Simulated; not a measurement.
# Ge4W2, a composed functional: a self-consistent calculation at fixed positions

Program: an electronic-structure code (development build), plane waves with its own PAW datasets. The cell is a known structure type with other elements put in, then strained and with its atoms displaced. It was generated, and needn't be a real material.

## Input

Lengths are in Å, energies in eV and positions fractional. Keys for the starting density, mixing and convergence are left out.

```yaml
crystal:
  lattice:
    - [-0.052674, 3.202885, 0.048223]
    - [4.371093, -1.672107, -0.084852]
    - [-0.53513, 1.512187, -6.743027]
  atoms:
    - { symbol: Ge, position: [0.101789, 0.256162, 0.99558] }
    - { symbol: Ge, position: [0.852328, 0.766087, 0.033397] }
    - { symbol: Ge, position: [0.604931, 0.77579, 0.603795] }
    - { symbol: Ge, position: [0.377008, 0.213758, 0.378921] }
    - { symbol: W, position: [0.824601, 0.39429, 0.706688] }
    - { symbol: W, position: [0.185329, 0.600868, 0.307653] }
kpoints:
  mp_grid: { grid: [6, 4, 3], shift: [0.5, 0.5, 0.0] }
magnetization:
  spin_polarized: false
scf:
  occupations: { method: gaussian, width: 0.2322 }
  lower_state_search: "off"
hamiltonian:
  pseudopotentials: { kind: paw }
  xc:
    exchange: { pbe: { weight: 1.0, kappa: 0.998, mu: 0.1273 } }
    correlation: { pbe: { weight: 1.0, beta: 0.0384 } }
basis:
  ecutwfc: 420
```

## Result

- Free energy: -37574.4368 eV per cell, -6262.4061 eV per atom (its zero depends on the PAW datasets)
- Energy extrapolated to zero smearing: -37574.3778 eV per cell
- Valence electrons: 84
- k-points at the start of the run: 36
- Spin: not polarised

Electrons near each atom are the smooth valence density's integral over a sphere (radii in Å: Ge 1.40, W 1.40). The spheres may overlap, only waves up to 11 Å⁻¹ are summed, and the values aren't ionic charges.

| Atom | Electrons |
|---|---|
| Ge 1 | 13.53 |
| Ge 2 | 13.44 |
| Ge 3 | 13.50 |
| Ge 4 | 13.51 |
| W 5 | 12.66 |
| W 6 | 12.94 |

Long-wave Fourier components of the smooth valence density, as its integral over the cell times exp(-iG·r), in electrons:

| h k l | d, Å | Re | Im |
|---|---|---|---|
| 0 0 1 | 6.771 | -1.73 | -3.04 |
| 0 1 0 | 4.335 | -11.0 | -0.13 |
| 0 1 -1 | 3.758 | 2.81 | -0.67 |
| 0 1 1 | 3.553 | 0.96 | -2.36 |
| 0 0 2 | 3.386 | 9.50 | -2.04 |
| 1 -1 0 | 2.967 | 10.4 | 3.87 |
| 1 -1 1 | 2.960 | 4.62 | -0.84 |
| 1 0 0 | 2.930 | 5.11 | 0.88 |
| 1 0 1 | 2.872 | 3.76 | 2.17 |
| 0 1 -2 | 2.752 | -7.85 | 2.26 |
| 0 1 2 | 2.592 | 25.6 | 1.04 |
| 1 0 -1 | 2.537 | 36.6 | 2.68 |
| 1 -1 -1 | 2.527 | 14.5 | 4.07 |
| 1 -1 2 | 2.513 | 30.4 | 1.70 |

This state isn't known to be the ground state.
